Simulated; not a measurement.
# Pt4Hg2Br4, r2SCAN: a self-consistent calculation at fixed positions

Program: an electronic-structure code (development build), plane waves with its own PAW datasets. The cell is a known structure type with other elements put in, at an estimated volume, with no exact symmetry. It was generated, and needn't be a real material.

## Input

Lengths are in Å, energies in eV and positions fractional. Keys for the starting density, mixing and convergence are left out.

```yaml
crystal:
  lattice:
    - [4.14588543, 0.01291291, -0.02525872]
    - [0.02559002, 8.1252969, -0.01012418]
    - [-2.02773062, -0.01414759, 6.38217858]
  atoms:
    - { symbol: Pt, position: [0.568891, 0.142051, 0.361356] }
    - { symbol: Pt, position: [0.337991, 0.642865, 0.061928] }
    - { symbol: Pt, position: [0.384603, 0.851621, 0.571341] }
    - { symbol: Pt, position: [0.592584, 0.339015, 0.899796] }
    - { symbol: Hg, position: [0.970521, 0.970642, 0.002221] }
    - { symbol: Hg, position: [0.997776, 0.490709, 0.515576] }
    - { symbol: Br, position: [0.204924, 0.396385, 0.258651] }
    - { symbol: Br, position: [0.805743, 0.835702, 0.271643] }
    - { symbol: Br, position: [0.85313, 0.628233, 0.817268] }
    - { symbol: Br, position: [0.180346, 0.126395, 0.75615] }
kpoints:
  mp_grid: { grid: [5, 3, 3], shift: [0.0, 0.5, 0.0] }
magnetization:
  spin_polarized: false
scf:
  occupations: { method: methfessel_paxton, width: 0.265 }
  lower_state_search: "off"
hamiltonian:
  pseudopotentials: { kind: paw }
  xc: r2scan
basis:
  ecutwfc: 500
```

## Result

- Free energy: -88966.0074 eV per cell, -8896.6007 eV per atom (its zero depends on the PAW datasets)
- Energy extrapolated to zero smearing: -88966.0143 eV per cell
- Valence electrons: 140
- k-points at the start of the run: 23
- Spin: not polarised

Electrons near each atom are the smooth valence density's integral over a sphere (radii in Å: Pt 1.40, Hg 1.40, Br 1.40). The spheres may overlap, only waves up to 11 Å⁻¹ are summed, and the values aren't ionic charges.

| Atom | Electrons |
|---|---|
| Pt 1 | 16.79 |
| Pt 2 | 17.24 |
| Pt 3 | 16.81 |
| Pt 4 | 16.88 |
| Hg 5 | 18.68 |
| Hg 6 | 18.72 |
| Br 7 | 6.39 |
| Br 8 | 6.29 |
| Br 9 | 6.54 |
| Br 10 | 6.23 |

Long-wave Fourier components of the smooth valence density, as its integral over the cell times exp(-iG·r), in electrons:

| h k l | d, Å | Re | Im |
|---|---|---|---|
| 0 1 0 | 8.125 | -0.74 | 3.17 |
| 0 0 1 | 6.370 | 4.54 | -0.86 |
| 0 1 -1 | 5.019 | 2.90 | 6.68 |
| 0 1 1 | 5.007 | 1.73 | -2.38 |
| 0 2 0 | 4.063 | 12.3 | 5.31 |
| 1 0 0 | 3.944 | -3.99 | -5.04 |
| 1 0 -1 | 3.941 | 1.86 | -0.48 |
| 1 1 -1 | 3.555 | 26.8 | 10.5 |
| 1 1 0 | 3.555 | 11.0 | 11.6 |
| 1 -1 0 | 3.541 | -19.2 | -3.79 |
| 1 -1 -1 | 3.537 | 27.2 | -2.62 |
| 0 2 -1 | 3.429 | 9.82 | -3.74 |
| 0 2 1 | 3.421 | -15.1 | -3.70 |
| 0 0 2 | 3.185 | 31.7 | 5.98 |

This state isn't known to be the ground state.
